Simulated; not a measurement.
# AgSeS8Bi6, r2SCAN: a self-consistent calculation at fixed positions

Program: an electronic-structure code (development build), plane waves with its own PAW datasets. The cell is a crystal's, with a point defect. It was generated, and needn't be a real material.

## Input

Lengths are in Å, energies in eV and positions fractional. Keys for the starting density, mixing and convergence are left out.

```yaml
crystal:
  lattice:
    - [-0.043972, 4.044128, -0.00436]
    - [6.902555, -2.097329, -0.011522]
    - [1.940701, -0.005161, -14.535857]
  atoms:
    - { symbol: Ag, position: [0.513249, 0.998264, 0.512136] }
    - { symbol: Se, position: [0.096671, 0.183313, 0.773675] }
    - { symbol: S, position: [0.918888, 0.863877, 0.236513] }
    - { symbol: S, position: [0.180966, 0.40763, 0.135747] }
    - { symbol: S, position: [0.791047, 0.584039, 0.878867] }
    - { symbol: Bi, position: [0.445277, 0.888741, 0.811898] }
    - { symbol: Bi, position: [0.563009, 0.091487, 0.206213] }
    - { symbol: Bi, position: [0.098521, 0.327055, 0.928073] }
    - { symbol: Bi, position: [0.809865, 0.67164, 0.054908] }
    - { symbol: S, position: [0.126588, 0.241633, 0.51877] }
    - { symbol: S, position: [0.830201, 0.708092, 0.464044] }
    - { symbol: S, position: [0.501144, 0.991739, 0.000451] }
    - { symbol: Bi, position: [0.275875, 0.487734, 0.377974] }
    - { symbol: Bi, position: [0.724537, 0.488385, 0.631638] }
    - { symbol: S, position: [0.363279, 0.782791, 0.649851] }
    - { symbol: S, position: [0.572484, 0.263274, 0.339887] }
kpoints:
  mp_grid: { grid: [5, 3, 2], shift: [0.0, 0.5, 0.0] }
magnetization:
  spin_polarized: false
scf:
  occupations: { method: gaussian, width: 0.0782 }
  lower_state_search: "off"
hamiltonian:
  pseudopotentials: { kind: paw }
  xc: r2scan
total_charge: 1
basis:
  ecutwfc: 500
```

## Result

- Free energy: -94807.0698 eV per cell, -5925.4419 eV per atom (its zero depends on the PAW datasets)
- Energy extrapolated to zero smearing: -94807.0674 eV per cell
- Valence electrons: 172
- k-points at the start of the run: 16
- Spin: not polarised

Electrons near each atom are the smooth valence density's integral over a sphere (radii in Å: Ag 1.40, Se 1.40, S 1.32, Bi 1.40). The spheres may overlap, only waves up to 11 Å⁻¹ are summed, and the values aren't ionic charges.

| Atom | Electrons |
|---|---|
| Ag 1 | 17.99 |
| Se 2 | 15.03 |
| S 3 | 5.29 |
| S 4 | 5.17 |
| S 5 | 5.34 |
| Bi 6 | 12.64 |
| Bi 7 | 12.77 |
| Bi 8 | 12.68 |
| Bi 9 | 12.54 |
| S 10 | 5.28 |
| S 11 | 5.19 |
| S 12 | 5.18 |
| Bi 13 | 12.77 |
| Bi 14 | 12.51 |
| S 15 | 5.33 |
| S 16 | 5.49 |

Long-wave Fourier components of the smooth valence density, as its integral over the cell times exp(-iG·r), in electrons:

| h k l | d, Å | Re | Im |
|---|---|---|---|
| 0 0 1 | 14.532 | -4.13 | 11.3 |
| 0 0 2 | 7.266 | 5.95 | 5.86 |
| 0 1 0 | 6.817 | 5.73 | -10.3 |
| 0 1 1 | 6.518 | -1.88 | 4.66 |
| 0 1 -1 | 5.876 | -4.24 | -1.97 |
| 0 1 2 | 5.343 | 1.11 | 8.30 |
| 0 0 3 | 4.844 | -17.8 | -0.91 |
| 0 1 -2 | 4.668 | -19.5 | 13.7 |
| 0 1 3 | 4.226 | -31.1 | 10.2 |
| 1 -1 0 | 3.900 | -9.74 | 8.84 |
| 1 0 0 | 3.854 | -13.4 | -0.63 |
| 1 -1 -1 | 3.801 | 15.4 | -0.15 |
| 1 0 1 | 3.762 | 26.5 | 10.4 |
| 1 -1 1 | 3.733 | 4.26 | 5.44 |

This state isn't known to be the ground state.
